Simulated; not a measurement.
# BaYRu2O5, PBE0: a self-consistent calculation at fixed positions

Program: an electronic-structure code (development build), plane waves with its own PAW datasets. The cell is a known structure type with other elements put in, at an estimated volume. It was generated, and needn't be a real material.

## Input

Lengths are in Å, energies in eV and positions fractional. Keys for the starting density, mixing and convergence are left out.

```yaml
crystal:
  lattice:
    - [3.898979, 0.0, 0.0]
    - [0.0, 3.898979, 0.0]
    - [0.0, 0.0, 7.515378]
  atoms:
    - { symbol: Ba, position: [0.0, 0.0, 0.0] }
    - { symbol: "Y", position: [0.0, 0.0, 0.5] }
    - { symbol: Ru, position: [0.5, 0.5, 0.2593] }
    - { symbol: Ru, position: [0.5, 0.5, 0.7407] }
    - { symbol: O, position: [0.5, 0.5, 0.0] }
    - { symbol: O, position: [0.0, 0.5, 0.3122] }
    - { symbol: O, position: [0.5, 0.0, 0.3122] }
    - { symbol: O, position: [0.0, 0.5, 0.6878] }
    - { symbol: O, position: [0.5, 0.0, 0.6878] }
kpoints:
  mp_grid: { grid: [3, 3, 2], shift: [0, 0, 0] }
magnetization:
  spin_polarized: false
scf:
  occupations: { method: fermi_dirac, width: 0.0186 }
hamiltonian:
  pseudopotentials: { kind: paw }
  xc: pbe0
basis:
  ecutwfc: 420
```

## Result

The hybrid ran on the mesh above. Its free energy and density were then corrected to a 5×5×3 mesh, by adding the change that a PBE run showed between the two meshes.

- Free energy: -24403.3587 eV per cell, -2711.4843 eV per atom (its zero depends on the PAW datasets)
- Valence electrons: 83
- k-points at the start of the run: 6
- Spin: not polarised

Electrons near each atom are the smooth valence density's integral over a sphere (radii in Å: Ba 1.40, Y 1.40, Ru 1.40, O 0.95). The spheres may overlap, only waves up to 11 Å⁻¹ are summed, and the values aren't ionic charges.

| Atom | Electrons |
|---|---|
| Ba 1 | 7.40 |
| Y 2 | 8.87 |
| Ru 3 | 15.80 |
| Ru 4 | 15.80 |
| O 5 | 5.76 |
| O 6 | 5.80 |
| O 7 | 5.80 |
| O 8 | 5.80 |
| O 9 | 5.80 |

Long-wave Fourier components of the smooth valence density, as its integral over the cell times exp(-iG·r), in electrons:

| h k l | d, Å | Re | Im |
|---|---|---|---|
| 0 0 1 | 7.515 | -6.02 | 0.00 |
| 0 1 0 | 3.899 | -16.5 | 0.00 |
| 1 0 0 | 3.899 | -16.5 | 0.00 |
| 0 0 2 | 3.758 | -20.6 | 0.00 |
| 0 1 1 | 3.461 | -5.40 | 0.00 |
| 0 1 -1 | 3.461 | -5.40 | 0.00 |
| 1 0 1 | 3.461 | -5.40 | 0.00 |
| 1 0 -1 | 3.461 | -5.40 | 0.00 |
| 1 1 0 | 2.757 | 12.5 | 0.00 |
| 1 -1 0 | 2.757 | 12.5 | 0.00 |
| 0 1 2 | 2.706 | 20.5 | 0.00 |
| 0 1 -2 | 2.706 | 20.5 | 0.00 |
| 1 0 2 | 2.706 | 20.5 | 0.00 |
| 1 0 -2 | 2.706 | 20.5 | 0.00 |

This state isn't known to be the ground state.
